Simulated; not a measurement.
# Au3K3Ga2, PBE: a self-consistent calculation at fixed positions

Program: an electronic-structure code (development build), plane waves with its own PAW datasets. The cell is a crystal's, with a point defect. It was generated, and needn't be a real material.

## Input

Lengths are in Å, energies in eV and positions fractional. Keys for the starting density, mixing and convergence are left out.

```yaml
crystal:
  lattice:
    - [6.043302, 0.00535, -0.012368]
    - [-3.017017, 5.206537, -0.015161]
    - [-3.034421, 1.705203, 7.062828]
  atoms:
    - { symbol: Au, position: [0.543959, 0.527499, 0.515227] }
    - { symbol: Au, position: [0.463082, 0.977712, 0.957788] }
    - { symbol: Au, position: [0.99979, 0.530281, 0.982869] }
    - { symbol: K, position: [0.527414, 0.481188, 0.023263] }
    - { symbol: Ga, position: [0.195999, 0.762427, 0.733058] }
    - { symbol: Ga, position: [0.750754, 0.20405, 0.276659] }
    - { symbol: K, position: [0.085119, 0.933664, 0.259362] }
    - { symbol: K, position: [0.882593, 0.050172, 0.766603] }
kpoints:
  mp_grid: { grid: [4, 4, 3], shift: [0.0, 0.0, 0.5] }
magnetization:
  spin_polarized: false
scf:
  occupations: { method: fermi_dirac }
  lower_state_search: "off"
hamiltonian:
  pseudopotentials: { kind: paw }
  xc: pbe
basis:
  ecutwfc: 420
```

## Result

- Free energy: -51624.8961 eV per cell, -6453.1120 eV per atom (its zero depends on the PAW datasets)
- Energy extrapolated to zero smearing: -51624.8258 eV per cell
- Valence electrons: 110
- k-points at the start of the run: 26
- Spin: not polarised

Electrons near each atom are the smooth valence density's integral over a sphere (radii in Å: Au 1.40, K 1.40, Ga 1.40). The spheres may overlap, only waves up to 11 Å⁻¹ are summed, and the values aren't ionic charges.

| Atom | Electrons |
|---|---|
| Au 1 | 17.62 |
| Au 2 | 18.01 |
| Au 3 | 17.96 |
| K 4 | 8.07 |
| Ga 5 | 12.44 |
| Ga 6 | 11.80 |
| K 7 | 7.85 |
| K 8 | 7.87 |

Long-wave Fourier components of the smooth valence density, as its integral over the cell times exp(-iG·r), in electrons:

| h k l | d, Å | Re | Im |
|---|---|---|---|
| 0 0 1 | 7.064 | 21.4 | 7.03 |
| 1 -1 -1 | 5.071 | -33.7 | 1.66 |
| 1 0 0 | 5.070 | -6.96 | 3.71 |
| 0 1 0 | 5.068 | -5.54 | 8.28 |
| 1 0 -1 | 4.705 | -4.79 | -6.52 |
| 1 -1 0 | 4.686 | -22.0 | -8.78 |
| 0 1 1 | 4.660 | -9.57 | 1.68 |
| 0 1 -1 | 3.729 | 23.5 | 1.72 |
| 1 -1 -2 | 3.719 | 7.52 | 8.56 |
| 1 0 1 | 3.708 | 20.9 | -5.71 |
| 0 0 2 | 3.532 | 12.9 | 8.42 |
| 1 0 -2 | 3.305 | -24.0 | -0.27 |
| 1 -1 1 | 3.292 | -31.5 | -7.34 |
| 0 1 2 | 3.275 | -28.0 | 14.1 |

This state isn't known to be the ground state.
